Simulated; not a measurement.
# Y3Rh3Tm3, r2SCAN: a self-consistent calculation at fixed positions

Program: an electronic-structure code (development build), plane waves with its own PAW datasets. The cell is a known structure type with other elements put in, at an estimated volume. It was generated, and needn't be a real material.

## Input

Lengths are in Å, energies in eV and positions fractional. Keys for the starting density, mixing and convergence are left out.

```yaml
crystal:
  lattice:
    - [3.81873543, 6.61423976, 0.0]
    - [-3.81873543, 6.61423976, 0.0]
    - [0.0, 0.0, 3.73918888]
  atoms:
    - { symbol: "Y", position: [0.7349, 0.2651, 0.5] }
    - { symbol: "Y", position: [0.2651, 0.0, 0.5] }
    - { symbol: "Y", position: [0.0, 0.7349, 0.5] }
    - { symbol: Rh, position: [0.3333, 0.3334, 0.5] }
    - { symbol: Rh, position: [0.6667, 0.6666, 0.5] }
    - { symbol: Tm, position: [0.40225, 0.59775, 0.0] }
    - { symbol: Tm, position: [0.59775, 0.0, 0.0] }
    - { symbol: Tm, position: [0.0, 0.40225, 0.0] }
    - { symbol: Rh, position: [0.0, 0.0, 0.0] }
kpoints:
  mp_grid: { grid: [3, 3, 5], shift: [0.0, 0.0, 0.5] }
magnetization:
  spin_polarized: false
scf:
  occupations: { method: gaussian, width: 0.0384 }
hamiltonian:
  pseudopotentials: { kind: paw }
  xc: r2scan
basis:
  ecutwfc: 500
```

## Result

- Free energy: -69594.6242 eV per cell, -7732.7360 eV per atom (its zero depends on the PAW datasets)
- Energy extrapolated to zero smearing: -69594.5981 eV per cell
- Valence electrons: 153
- k-points at the start of the run: 23 (the crystal's symmetry wasn't imposed)
- Spin: not polarised

Electrons near each atom are the smooth valence density's integral over a sphere (radii in Å: Y 1.40, Rh 1.40, Tm 1.40). The spheres may overlap, only waves up to 11 Å⁻¹ are summed, and the values aren't ionic charges.

| Atom | Electrons |
|---|---|
| Y 1 | 9.15 |
| Y 2 | 9.15 |
| Y 3 | 9.15 |
| Rh 4 | 16.39 |
| Rh 5 | 16.39 |
| Tm 6 | 21.03 |
| Tm 7 | 21.03 |
| Tm 8 | 21.03 |
| Rh 9 | 16.61 |

Long-wave Fourier components of the smooth valence density, as its integral over the cell times exp(-iG·r), in electrons:

| h k l | d, Å | Re | Im |
|---|---|---|---|
| 0 1 0 | 6.614 | -5.84 | 0.00 |
| 1 0 0 | 6.614 | -5.83 | 0.00 |
| 1 1 0 | 6.614 | -5.83 | 0.00 |
| 1 -1 0 | 3.819 | 7.40 | 22.8 |
| 1 2 0 | 3.819 | 7.41 | 22.8 |
| 2 1 0 | 3.819 | 7.40 | -22.7 |
| 0 0 1 | 3.739 | 20.7 | 0.00 |
| 0 2 0 | 3.307 | 22.2 | -0.01 |
| 2 0 0 | 3.307 | 22.1 | -0.01 |
| 2 2 0 | 3.307 | 22.1 | 0.00 |
| 0 1 1 | 3.255 | 7.89 | 0.00 |
| 0 1 -1 | 3.255 | 7.89 | 0.00 |
| 1 0 1 | 3.255 | 7.88 | 0.00 |
| 1 0 -1 | 3.255 | 7.88 | 0.00 |

This state isn't known to be the ground state.
